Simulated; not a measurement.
# Mn2O4H4, LDA +U: a self-consistent calculation at fixed positions

Program: an electronic-structure code (development build), plane waves with its own PAW datasets. The cell is a known structure type with other elements put in, at an estimated volume. It was generated, and needn't be a real material.

## Input

Lengths are in Å, energies in eV and positions fractional. Keys for the starting density, mixing and convergence are left out.

```yaml
crystal:
  lattice:
    - [3.12606236, 0.0, 0.0]
    - [1.56303118, -6.37940643, 0.0]
    - [0.0, 0.0, -3.94678034]
  symmetry: { detect: false, time_reversal: true }
  atoms:
    - { symbol: Mn, position: [0.6863, 0.6274, 0.75], spin: 4.5 }
    - { symbol: Mn, position: [0.3137, 0.3726, 0.25], spin: 4.5 }
    - { symbol: O, position: [0.2842, 0.4316, 0.75] }
    - { symbol: O, position: [0.7158, 0.5684, 0.25] }
    - { symbol: O, position: [0.0724, 0.8552, 0.75] }
    - { symbol: O, position: [0.9276, 0.1448, 0.25] }
    - { symbol: H, position: [0.006582, 0.986836, 0.618251] }
    - { symbol: H, position: [0.993418, 0.013164, 0.118251] }
    - { symbol: H, position: [0.993418, 0.013164, 0.381749] }
    - { symbol: H, position: [0.006582, 0.986836, 0.881749] }
kpoints:
  mp_grid: { grid: [6, 3, 5], shift: [0.0, 0.0, 0.0] }
magnetization:
  spin_polarized: true
scf:
  occupations: { method: fermi_dirac }
  lower_state_search: standard
hamiltonian:
  pseudopotentials: { kind: paw }
  xc: lda
  hubbard:
    projectors: all-electron-ortho-atomic
    sites:
      - { species: Mn, l: d, u_eff: 3.81 }
      - { species: O, l: p, u_eff: 0.0 }
    v: [{ species: [Mn, O], l: [d, p], v: 1.42, r_cut: 2.401 }]
basis:
  ecutwfc: 420
```

## Result

- Free energy: -9957.6654 eV per cell, -995.7665 eV per atom (its zero depends on the PAW datasets)
- Energy extrapolated to zero smearing: -9957.6426 eV per cell
- Valence electrons: 58
- k-points at the start of the run: 46
- Spin: collinear
- Total spin moment of the cell: about 0.0 μB

Electrons near each atom are the smooth valence density's integral over a sphere (radii in Å: Mn 1.40, O 0.95, H 0.66). The spheres may overlap, only waves up to 11 Å⁻¹ are summed, and the values aren't ionic charges. The spin moments are the program's own, from other spheres that don't overlap.

| Atom | Electrons | Spin moment, μB |
|---|---|---|
| Mn 1 | 14.88 | 3.74 |
| Mn 2 | 14.88 | -3.74 |
| O 3 | 5.74 | 0.04 |
| O 4 | 5.74 | -0.04 |
| O 5 | 6.00 | 0.01 |
| O 6 | 6.00 | -0.01 |
| H 7 | 1.14 | 0.00 |
| H 8 | 1.14 | 0.00 |
| H 9 | 1.14 | 0.00 |
| H 10 | 1.14 | 0.00 |

Long-wave Fourier components of the smooth valence density, as its integral over the cell times exp(-iG·r), in electrons:

| h k l | d, Å | Re | Im |
|---|---|---|---|
| 0 1 0 | 6.379 | -19.1 | 0.00 |
| 0 1 1 | 3.356 | -19.2 | 0.00 |
| 0 1 -1 | 3.356 | 19.2 | 0.00 |
| 0 2 0 | 3.190 | 5.41 | 0.00 |
| 1 2 0 | 2.519 | 25.4 | 0.00 |
| 1 -1 0 | 2.519 | 25.4 | 0.00 |
| 0 2 1 | 2.481 | 4.63 | 0.00 |
| 0 2 -1 | 2.481 | -4.63 | 0.00 |
| 1 0 1 | 2.406 | -5.78 | 0.00 |
| 1 0 -1 | 2.406 | 5.78 | 0.00 |
| 1 1 1 | 2.406 | 5.78 | 0.00 |
| 1 1 -1 | 2.406 | -5.78 | 0.00 |
| 0 3 0 | 2.127 | 5.54 | 0.00 |
| 1 2 1 | 2.123 | -7.11 | 0.00 |

This state isn't known to be the ground state.
